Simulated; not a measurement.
# MoNi4, HSE06: a self-consistent calculation at fixed positions

Program: an electronic-structure code (development build), plane waves with its own PAW datasets. The cell is strained, with displaced atoms. It was generated, and needn't be a real material.

## Input

Lengths are in Å, energies in eV and positions fractional. Keys for the starting density, mixing and convergence are left out.

```yaml
crystal:
  lattice:
    - [0.017324, -0.028532, 3.509484]
    - [2.808514, -2.791904, 1.791541]
    - [2.810381, 2.811095, -1.763736]
  atoms:
    - { symbol: Mo, position: [0.008224, 0.009565, 0.022431] }
    - { symbol: Ni, position: [0.443448, 0.829855, 0.590145] }
    - { symbol: Ni, position: [0.189278, 0.408843, 0.746729] }
    - { symbol: Ni, position: [0.695149, 0.166589, 0.414345] }
    - { symbol: Ni, position: [0.786706, 0.605828, 0.168692] }
kpoints:
  mp_grid: { grid: [4, 3, 3], shift: [0, 0, 0] }
magnetization:
  spin_polarized: false
scf:
  occupations: { method: fermi_dirac }
hamiltonian:
  pseudopotentials: { kind: paw }
  xc: hse06
basis:
  ecutwfc: 420
```

## Result

The hybrid ran on the mesh above. Its free energy and density were then corrected to a 6×5×5 mesh, by adding the change that a PBE run showed between the two meshes.

- Free energy: -28307.2290 eV per cell, -5661.4458 eV per atom (its zero depends on the PAW datasets)
- Valence electrons: 86
- k-points at the start of the run: 19
- Spin: not polarised

Electrons near each atom are the smooth valence density's integral over a sphere (radii in Å: Mo 1.40, Ni 1.38). The spheres may overlap, only waves up to 11 Å⁻¹ are summed, and the values aren't ionic charges.

| Atom | Electrons |
|---|---|
| Mo 1 | 13.08 |
| Ni 2 | 18.41 |
| Ni 3 | 18.19 |
| Ni 4 | 18.43 |
| Ni 5 | 18.29 |

Long-wave Fourier components of the smooth valence density, as the integral over the cell of the density times exp(-iG·r), in electrons:

| h k l | d, Å | Re | Im |
|---|---|---|---|
| 0 0 1 | 3.971 | -9.19 | 0.96 |
| 0 1 0 | 3.943 | -0.16 | 0.73 |
| 1 1 -1 | 2.992 | -0.51 | 5.81 |
| 1 1 0 | 2.990 | -7.43 | -4.58 |
| 1 0 -1 | 2.963 | -9.67 | 2.55 |
| 1 0 0 | 2.948 | -1.66 | 8.27 |
| 0 1 1 | 2.809 | -6.80 | 0.74 |
| 0 1 -1 | 2.787 | -11.1 | 6.77 |
| 1 2 0 | 2.053 | 44.9 | -9.51 |
| 1 2 -1 | 2.049 | -9.76 | 6.51 |
| 1 1 -2 | 2.048 | 42.3 | -17.5 |
| 1 1 1 | 2.046 | -6.34 | -8.44 |
| 1 0 -2 | 2.043 | -3.12 | 5.04 |
| 1 0 1 | 2.028 | 42.9 | -2.70 |

This state isn't known to be the ground state. Spin polarisation was switched off, and a magnetic state may lie much lower.
